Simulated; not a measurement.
# Ti2Ge4, HSE06: a self-consistent calculation at fixed positions

Program: an electronic-structure code (development build), plane waves with its own PAW datasets. The cell is strained, with displaced atoms. It was generated, and needn't be a real material.

## Input

Lengths are in Å, energies in eV and positions fractional. Keys for the starting density, mixing and convergence are left out.

```yaml
crystal:
  lattice:
    - [0.005704, 2.591246, 4.37418]
    - [0.094396, -2.569696, 4.361566]
    - [4.484761, 2.502323, 0.057929]
  atoms:
    - { symbol: Ti, position: [0.929367, 0.984771, 0.018155] }
    - { symbol: Ti, position: [0.231876, 0.285355, 0.461285] }
    - { symbol: Ge, position: [0.659175, 0.406423, 0.720097] }
    - { symbol: Ge, position: [0.310346, 0.670398, 0.340023] }
    - { symbol: Ge, position: [0.596634, 0.862912, 0.817965] }
    - { symbol: Ge, position: [0.973222, 0.462253, 0.107533] }
kpoints:
  mp_grid: { grid: [3, 3, 2], shift: [0, 0, 0] }
magnetization:
  spin_polarized: false
scf:
  occupations: { method: fermi_dirac }
hamiltonian:
  pseudopotentials: { kind: paw }
  xc: hse06
basis:
  ecutwfc: 420
```

## Result

The hybrid ran on the mesh above. Its free energy and density were then corrected to a 5×5×4 mesh, by adding the change that a PBE run showed between the two meshes.

- Free energy: -22180.9103 eV per cell, -3696.8184 eV per atom (its zero depends on the PAW datasets)
- Valence electrons: 80
- k-points at the start of the run: 10
- Spin: not polarised

Electrons near each atom are the smooth valence density's integral over a sphere (radii in Å: Ti 1.40, Ge 1.40). The spheres may overlap, only waves up to 11 Å⁻¹ are summed, and the values aren't ionic charges.

| Atom | Electrons |
|---|---|
| Ti 1 | 10.90 |
| Ti 2 | 10.97 |
| Ge 3 | 13.26 |
| Ge 4 | 13.02 |
| Ge 5 | 13.34 |
| Ge 6 | 13.05 |

Long-wave Fourier components of the smooth valence density, as its integral over the cell times exp(-iG·r), in electrons:

| h k l | d, Å | Re | Im |
|---|---|---|---|
| 0 0 1 | 4.526 | 5.67 | 1.56 |
| 1 1 0 | 4.367 | -1.02 | -4.82 |
| 0 1 0 | 4.046 | -11.4 | 1.62 |
| 1 0 0 | 4.024 | 0.69 | 2.31 |
| 1 0 1 | 3.967 | -9.20 | 1.43 |
| 0 1 -1 | 3.917 | 6.71 | -1.69 |
| 1 1 1 | 3.179 | 0.94 | -2.27 |
| 1 1 -1 | 3.107 | -9.84 | 0.39 |
| 1 -1 1 | 2.579 | 3.45 | 9.38 |
| 0 1 1 | 2.543 | 9.34 | 11.0 |
| 1 0 -1 | 2.519 | 30.0 | 29.3 |
| 1 0 2 | 2.477 | 29.1 | -24.6 |
| 1 2 0 | 2.460 | -3.52 | 12.0 |
| 2 1 1 | 2.449 | -11.0 | 8.96 |

This state isn't known to be the ground state.
